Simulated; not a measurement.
# Sc4Au4, r2SCAN0: a self-consistent calculation at fixed positions

Program: an electronic-structure code (development build), plane waves with its own PAW datasets. The cell is strained, with displaced atoms. It was generated, and needn't be a real material.

## Input

Lengths are in Å, energies in eV and positions fractional. Keys for the starting density, mixing and convergence are left out.

```yaml
crystal:
  lattice:
    - [6.884117, 0.028583, -0.004691]
    - [0.028583, 6.802682, 0.046601]
    - [-0.002346, 0.0233, 3.44741]
  atoms:
    - { symbol: Sc, position: [0.275753, 0.230285, 0.510579] }
    - { symbol: Sc, position: [0.225767, 0.743961, 0.457137] }
    - { symbol: Sc, position: [0.756008, 0.300845, 0.577808] }
    - { symbol: Sc, position: [0.720039, 0.736566, 0.513043] }
    - { symbol: Au, position: [0.012763, 0.997412, 0.993034] }
    - { symbol: Au, position: [0.027002, 0.517624, 0.076135] }
    - { symbol: Au, position: [0.456827, 0.982966, 0.101405] }
    - { symbol: Au, position: [0.530618, 0.543621, 0.002349] }
kpoints:
  mp_grid: { grid: [2, 2, 3], shift: [0, 0, 0] }
magnetization:
  spin_polarized: false
scf:
  occupations: { method: fermi_dirac }
hamiltonian:
  pseudopotentials: { kind: paw }
  xc: r2scan0
basis:
  ecutwfc: 500
```

## Result

The hybrid ran on the mesh above. Its free energy and density were then corrected to a 3×3×5 mesh, by adding the change that an r2SCAN run showed between the two meshes.

- Free energy: -61206.4274 eV per cell, -7650.8034 eV per atom (its zero depends on the PAW datasets)
- Valence electrons: 120
- k-points at the start of the run: 8
- Spin: not polarised

Electrons near each atom are the smooth valence density's integral over a sphere (radii in Å: Sc 1.40, Au 1.40). The spheres may overlap, only waves up to 11 Å⁻¹ are summed, and the values aren't ionic charges.

| Atom | Electrons |
|---|---|
| Sc 1 | 9.40 |
| Sc 2 | 9.63 |
| Sc 3 | 9.32 |
| Sc 4 | 9.57 |
| Au 5 | 17.92 |
| Au 6 | 18.03 |
| Au 7 | 18.06 |
| Au 8 | 18.12 |

Long-wave Fourier components of the smooth valence density, as its integral over the cell times exp(-iG·r), in electrons:

| h k l | d, Å | Re | Im |
|---|---|---|---|
| 1 0 0 | 6.884 | -0.90 | -5.58 |
| 0 1 0 | 6.802 | -2.32 | 9.24 |
| 1 1 0 | 4.859 | -0.38 | -12.9 |
| 1 -1 0 | 4.818 | 0.10 | -6.73 |
| 0 0 1 | 3.447 | 21.8 | -11.1 |
| 2 0 0 | 3.442 | 22.2 | -6.63 |
| 0 2 0 | 3.401 | 23.8 | -5.80 |
| 0 1 1 | 3.092 | 7.01 | 2.95 |
| 1 0 -1 | 3.084 | 10.0 | -4.39 |
| 2 1 0 | 3.082 | 9.81 | 18.6 |
| 1 0 1 | 3.080 | -5.06 | -0.72 |
| 2 -1 0 | 3.061 | -5.61 | 7.52 |
| 1 2 0 | 3.059 | -0.05 | -0.96 |
| 0 1 -1 | 3.058 | -4.57 | 6.53 |

This state isn't known to be the ground state.
